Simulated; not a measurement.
# Ag2GeZnSe4, PBE: a self-consistent calculation at fixed positions

Program: an electronic-structure code (development build), plane waves with its own PAW datasets. The cell is a known structure type with other elements put in, at an estimated volume. It was generated, and needn't be a real material.

## Input

Lengths are in Å, energies in eV and positions fractional. Keys for the starting density, mixing and convergence are left out.

```yaml
crystal:
  lattice:
    - [0.0, 5.700604, 0.0]
    - [5.700604, 0.0, 0.0]
    - [2.850302, 2.850302, -5.611606]
  atoms:
    - { symbol: Ag, position: [0.25, 0.75, 0.5] }
    - { symbol: Ag, position: [0.75, 0.25, 0.5] }
    - { symbol: Ge, position: [0.5, 0.5, 0.0] }
    - { symbol: Zn, position: [0.0, 0.0, 0.0] }
    - { symbol: Se, position: [0.3794, 0.3794, 0.7526] }
    - { symbol: Se, position: [0.6206, 0.132, 0.2474] }
    - { symbol: Se, position: [0.868, 0.868, 0.7526] }
    - { symbol: Se, position: [0.132, 0.6206, 0.2474] }
kpoints:
  mp_grid: { grid: [4, 4, 3], shift: [0.0, 0.0, 0.5] }
magnetization:
  spin_polarized: false
scf:
  occupations: { method: methfessel_paxton, width: 0.062 }
  lower_state_search: "off"
hamiltonian:
  pseudopotentials: { kind: paw }
  xc: pbe
basis:
  ecutwfc: 420
```

## Result

- Free energy: -44673.0770 eV per cell, -5584.1346 eV per atom (its zero depends on the PAW datasets)
- Energy extrapolated to zero smearing: -44673.0770 eV per cell
- Valence electrons: 128
- k-points at the start of the run: 17
- Spin: not polarised

Electrons near each atom are the smooth valence density's integral over a sphere (radii in Å: Ag 1.40, Ge 1.40, Zn 1.40, Se 1.40). The spheres may overlap, only waves up to 11 Å⁻¹ are summed, and the values aren't ionic charges.

| Atom | Electrons |
|---|---|
| Ag 1 | 18.32 |
| Ag 2 | 18.32 |
| Ge 3 | 13.00 |
| Zn 4 | 11.25 |
| Se 5 | 15.19 |
| Se 6 | 15.19 |
| Se 7 | 15.19 |
| Se 8 | 15.19 |

Long-wave Fourier components of the smooth valence density, as its integral over the cell times exp(-iG·r), in electrons:

| h k l | d, Å | Re | Im |
|---|---|---|---|
| 0 0 1 | 5.612 | -9.65 | 0.00 |
| 0 1 0 | 5.083 | -2.98 | 0.00 |
| 0 1 1 | 5.083 | -2.97 | 0.00 |
| 1 0 0 | 5.083 | -2.98 | 0.00 |
| 1 0 1 | 5.083 | -2.97 | 0.00 |
| 1 1 1 | 4.031 | -9.42 | 0.00 |
| 1 -1 0 | 4.031 | -9.42 | 0.00 |
| 1 1 0 | 3.274 | 45.6 | 45.8 |
| 1 1 2 | 3.274 | 45.6 | -45.8 |
| 1 -1 1 | 3.274 | 45.6 | 45.8 |
| 1 -1 -1 | 3.274 | 45.6 | -45.8 |
| 0 2 1 | 2.850 | -0.16 | 0.00 |
| 2 0 1 | 2.850 | -0.16 | 0.00 |
| 0 0 2 | 2.806 | -0.21 | 0.00 |

This state isn't known to be the ground state.
